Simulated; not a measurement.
# O4Tl2Al2Cd, r2SCAN: a self-consistent calculation at fixed positions

Program: an electronic-structure code (development build), plane waves with its own PAW datasets. The cell is a crystal's, with a point defect. It was generated, and needn't be a real material.

## Input

Lengths are in Å, energies in eV and positions fractional. Keys for the starting density, mixing and convergence are left out.

```yaml
crystal:
  lattice:
    - [2.822941, 4.88297, -0.074211]
    - [-2.958523, 4.961249, -0.015556]
    - [-2.963729, 1.635306, 4.848826]
  atoms:
    - { symbol: O, position: [0.512118, 0.494861, 0.001209] }
    - { symbol: O, position: [0.002002, 0.489995, 0.016965] }
    - { symbol: O, position: [0.50446, 0.001904, 0.999627] }
    - { symbol: O, position: [0.475085, 0.006339, 0.490095] }
    - { symbol: Tl, position: [0.116366, 0.778951, 0.357327] }
    - { symbol: Tl, position: [0.892909, 0.223907, 0.635091] }
    - { symbol: Al, position: [0.384227, 0.239016, 0.15519] }
    - { symbol: Al, position: [0.615083, 0.770213, 0.854181] }
    - { symbol: Cd, position: [0.932468, 0.645548, 0.689337] }
kpoints:
  mp_grid: { grid: [4, 5, 4], shift: [0.5, 0.5, 0.5] }
magnetization:
  spin_polarized: false
scf:
  occupations: { method: fermi_dirac, width: 0.0143 }
  lower_state_search: "off"
hamiltonian:
  pseudopotentials: { kind: paw }
  xc: r2scan
basis:
  ecutwfc: 500
```

## Result

- Free energy: -34537.2266 eV per cell, -3837.4696 eV per atom (its zero depends on the PAW datasets)
- Energy extrapolated to zero smearing: -34537.2261 eV per cell
- Valence electrons: 76
- k-points at the start of the run: 40
- Spin: not polarised

Electrons near each atom are the smooth valence density's integral over a sphere (radii in Å: O 0.95, Tl 1.40, Al 1.40, Cd 1.40). The spheres may overlap, only waves up to 11 Å⁻¹ are summed, and the values aren't ionic charges.

| Atom | Electrons |
|---|---|
| O 1 | 5.78 |
| O 2 | 6.23 |
| O 3 | 5.74 |
| O 4 | 5.94 |
| Tl 5 | 11.51 |
| Tl 6 | 11.26 |
| Al 7 | 4.44 |
| Al 8 | 4.65 |
| Cd 9 | 20.67 |

Long-wave Fourier components of the smooth valence density, as its integral over the cell times exp(-iG·r), in electrons:

| h k l | d, Å | Re | Im |
|---|---|---|---|
| 0 0 1 | 4.833 | -6.25 | 14.2 |
| 0 1 1 | 4.777 | -8.84 | -14.2 |
| 1 1 0 | 4.686 | -12.6 | 6.38 |
| 1 0 0 | 4.624 | 16.9 | 6.06 |
| 1 0 -1 | 4.126 | 0.72 | -14.4 |
| 0 1 0 | 4.124 | -6.35 | 11.8 |
| 1 1 1 | 4.036 | -1.55 | -14.5 |
| 0 1 2 | 2.956 | -1.09 | -1.40 |
| 1 1 -1 | 2.945 | -3.67 | 8.80 |
| 1 -1 -1 | 2.889 | 3.02 | 7.09 |
| 1 2 1 | 2.887 | 24.7 | 7.39 |
| 1 0 1 | 2.882 | -23.5 | 10.0 |
| 2 1 0 | 2.819 | 0.48 | 1.23 |
| 1 0 -2 | 2.529 | -27.5 | 5.83 |

This state isn't known to be the ground state.
